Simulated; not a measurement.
# SiCH4F2, PBE: a self-consistent calculation at fixed positions

Program: an electronic-structure code (development build), plane waves with its own PAW datasets. The system is an isolated atom, molecule or cluster in a periodic box.

## Input

Lengths are in Å, energies in eV and positions fractional. Keys for the starting density, mixing and convergence are left out.

```yaml
crystal:
  lattice:
    - [13.358755, 0.0, 0.0]
    - [0.0, 12.81744, 0.0]
    - [0.0, 0.0, 13.883893]
  atoms:
    - { symbol: Si, position: [0.53334541, 0.494376334, 0.536324582] }
    - { symbol: C, position: [0.437837477, 0.530581403, 0.442543476] }
    - { symbol: H, position: [0.546535247, 0.391793263, 0.536437004] }
    - { symbol: F, position: [0.491381039, 0.53329372, 0.638301256] }
    - { symbol: H, position: [0.624082736, 0.557588152, 0.52079956] }
    - { symbol: H, position: [0.450176758, 0.608206737, 0.413625725] }
    - { symbol: H, position: [0.375917264, 0.526927749, 0.461294516] }
    - { symbol: F, position: [0.454822067, 0.460193086, 0.361698744] }
kpoints:
  mp_grid: { grid: [1, 1, 1], shift: [0.0, 0.0, 0.0] }
magnetization:
  spin_polarized: false
scf:
  occupations: { method: fermi_dirac }
  lower_state_search: "off"
hamiltonian:
  pseudopotentials: { kind: paw }
  xc: pbe
basis:
  ecutwfc: 420
```

## Result

- Free energy: -2565.7930 eV per cell, -320.7241 eV per atom (its zero depends on the PAW datasets)
- Energy extrapolated to zero smearing: -2565.7930 eV per cell
- Valence electrons: 26
- k-points at the start of the run: 1
- Spin: not polarised

Electrons near each atom are the smooth valence density's integral over a sphere (radii in Å: Si 1.40, C 1.06, H 0.66, F 0.96). The spheres may overlap, only waves up to 11 Å⁻¹ are summed, and the values aren't ionic charges.

| Atom | Electrons |
|---|---|
| Si 1 | 5.28 |
| C 2 | 4.79 |
| H 3 | 0.83 |
| F 4 | 6.79 |
| H 5 | 0.74 |
| H 6 | 0.88 |
| H 7 | 1.22 |
| F 8 | 6.74 |

Long-wave Fourier components of the smooth valence density, as its integral over the cell times exp(-iG·r), in electrons:

| h k l | d, Å | Re | Im |
|---|---|---|---|
| 0 0 1 | 13.884 | -19.8 | -0.93 |
| 1 0 0 | 13.359 | -24.1 | -3.03 |
| 0 1 0 | 12.817 | -24.4 | 0.80 |
| 1 0 1 | 9.626 | 15.9 | 2.64 |
| 1 0 -1 | 9.626 | 20.5 | 1.45 |
| 0 1 1 | 9.418 | 16.8 | 0.04 |
| 0 1 -1 | 9.418 | 20.3 | -1.57 |
| 1 1 0 | 9.249 | 22.6 | 2.30 |
| 1 -1 0 | 9.249 | 22.5 | 3.59 |
| 1 1 1 | 7.697 | -13.3 | -1.66 |
| 1 1 -1 | 7.697 | -21.0 | -1.14 |
| 1 -1 1 | 7.697 | -16.3 | -3.33 |
| 1 -1 -1 | 7.697 | -17.2 | -1.88 |
| 0 0 2 | 6.942 | 5.98 | 1.60 |

This state isn't known to be the ground state.
